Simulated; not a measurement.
# Am2Br2O2, PBE: a self-consistent calculation at fixed positions

Program: an electronic-structure code (development build), plane waves with its own PAW datasets. The cell matches entry 1530991 of the Crystallography Open Database, at 1.003 times its volume per atom.

## Input

Lengths are in Å, energies in eV and positions fractional. Keys for the starting density, mixing and convergence are left out.

```yaml
crystal:
  lattice:
    - [3.986302, 0.0, 0.0]
    - [0.0, 3.986302, 0.0]
    - [0.0, 0.0, 7.652259]
  atoms:
    - { symbol: Am, position: [0.0, 0.5, 0.1789] }
    - { symbol: Am, position: [0.5, 0.0, 0.8211] }
    - { symbol: Br, position: [0.0, 0.5, 0.6183] }
    - { symbol: Br, position: [0.5, 0.0, 0.3817] }
    - { symbol: O, position: [0.0, 0.0, 0.0] }
    - { symbol: O, position: [0.5, 0.5, 0.0] }
kpoints:
  mp_grid: { grid: [5, 5, 3], shift: [0.5, 0.5, 0.0] }
magnetization:
  spin_polarized: false
scf:
  occupations: { method: fermi_dirac }
  lower_state_search: "off"
hamiltonian:
  pseudopotentials: { kind: paw }
  xc: pbe
basis:
  ecutwfc: 420
```

## Result

- Free energy: -37933.0423 eV per cell, -6322.1737 eV per atom (its zero depends on the PAW datasets)
- Energy extrapolated to zero smearing: -37932.4052 eV per cell
- Valence electrons: 60
- k-points at the start of the run: 12
- Spin: not polarised

Electrons near each atom are the smooth valence density's integral over a sphere (radii in Å: Am 1.40, Br 1.40, O 0.95). The spheres may overlap, only waves up to 11 Å⁻¹ are summed, and the values aren't ionic charges.

| Atom | Electrons |
|---|---|
| Am 1 | 14.27 |
| Am 2 | 14.27 |
| Br 3 | 6.11 |
| Br 4 | 6.11 |
| O 5 | 5.62 |
| O 6 | 5.62 |

Long-wave Fourier components of the smooth valence density, as the integral over the cell of the density times exp(-iG·r), in electrons:

| h k l | d, Å | Re | Im |
|---|---|---|---|
| 0 0 1 | 7.652 | 15.5 | 0.00 |
| 0 0 2 | 3.826 | -2.62 | 0.00 |
| 0 1 1 | 3.535 | 0.00 | 13.2 |
| 0 1 -1 | 3.535 | 0.00 | -13.2 |
| 1 0 1 | 3.535 | 0.00 | -13.2 |
| 1 0 -1 | 3.535 | 0.00 | 13.2 |
| 1 1 0 | 2.819 | -12.4 | 0.00 |
| 1 -1 0 | 2.819 | -12.4 | 0.00 |
| 0 1 2 | 2.760 | 0.00 | 17.0 |
| 0 1 -2 | 2.760 | 0.00 | -17.0 |
| 1 0 2 | 2.760 | 0.00 | -17.0 |
| 1 0 -2 | 2.760 | 0.00 | 17.0 |
| 1 1 1 | 2.645 | 5.06 | 0.00 |
| 1 1 -1 | 2.645 | 5.06 | 0.00 |

This state isn't known to be the ground state.
